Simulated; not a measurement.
# Rb4Br4, PBE: a self-consistent calculation at fixed positions

Program: an electronic-structure code (development build), plane waves with its own PAW datasets. The cell is a crystal's, with a point defect. It was generated, and needn't be a real material.

## Input

Lengths are in Å, energies in eV and positions fractional. Keys for the starting density, mixing and convergence are left out.

```yaml
crystal:
  lattice:
    - [-6.670645, 0.118904, -0.140066]
    - [0.140066, 0.149436, 6.684066]
    - [3.286451, 6.829339, 3.561503]
  atoms:
    - { symbol: Rb, position: [0.019593, 0.009515, 0.995953] }
    - { symbol: Rb, position: [0.492111, 0.515901, 0.997306] }
    - { symbol: Rb, position: [0.772197, 0.726487, 0.506663] }
    - { symbol: Br, position: [0.249963, 0.262606, 0.501347] }
    - { symbol: Rb, position: [0.736791, 0.229876, 0.498033] }
    - { symbol: Br, position: [0.250302, 0.718727, 0.492351] }
    - { symbol: Br, position: [0.985425, 0.50826, 0.006573] }
    - { symbol: Br, position: [0.502054, 0.003506, 0.981127] }
kpoints:
  mp_grid: { grid: [3, 3, 3], shift: [0.0, 0.5, 0.0] }
magnetization:
  spin_polarized: false
scf:
  occupations: { method: fermi_dirac }
  lower_state_search: "off"
hamiltonian:
  pseudopotentials: { kind: paw }
  xc: pbe
basis:
  ecutwfc: 420
```

## Result

- Free energy: -24211.5955 eV per cell, -3026.4494 eV per atom (its zero depends on the PAW datasets)
- Energy extrapolated to zero smearing: -24211.5936 eV per cell
- Valence electrons: 64
- k-points at the start of the run: 14
- Spin: not polarised

Electrons near each atom are the smooth valence density's integral over a sphere (radii in Å: Rb 1.40, Br 1.40). The spheres may overlap, only waves up to 11 Å⁻¹ are summed, and the values aren't ionic charges.

| Atom | Electrons |
|---|---|
| Rb 1 | 7.47 |
| Rb 2 | 7.47 |
| Rb 3 | 7.46 |
| Br 4 | 6.10 |
| Rb 5 | 7.45 |
| Br 6 | 6.11 |
| Br 7 | 6.10 |
| Br 8 | 6.10 |

Long-wave Fourier components of the smooth valence density, as its integral over the cell times exp(-iG·r), in electrons:

| h k l | d, Å | Re | Im |
|---|---|---|---|
| 0 0 1 | 6.806 | 0.00 | 0.75 |
| 0 1 1 | 6.103 | 1.68 | 1.49 |
| 1 0 0 | 6.073 | 0.32 | 1.42 |
| 1 0 -1 | 5.900 | -0.02 | -1.77 |
| 0 1 0 | 5.888 | -1.64 | 0.47 |
| 1 -1 -1 | 4.821 | 2.25 | -0.58 |
| 1 1 0 | 4.617 | 1.90 | 1.05 |
| 1 -1 -2 | 3.945 | 2.58 | 0.89 |
| 1 1 1 | 3.926 | 2.60 | -4.12 |
| 1 -1 0 | 3.922 | 2.27 | -0.36 |
| 0 1 2 | 3.834 | -1.13 | 1.52 |
| 1 0 1 | 3.816 | -0.63 | -3.13 |
| 1 1 -1 | 3.724 | 2.54 | -2.72 |
| 1 0 -2 | 3.688 | -0.36 | 2.88 |

This state isn't known to be the ground state.
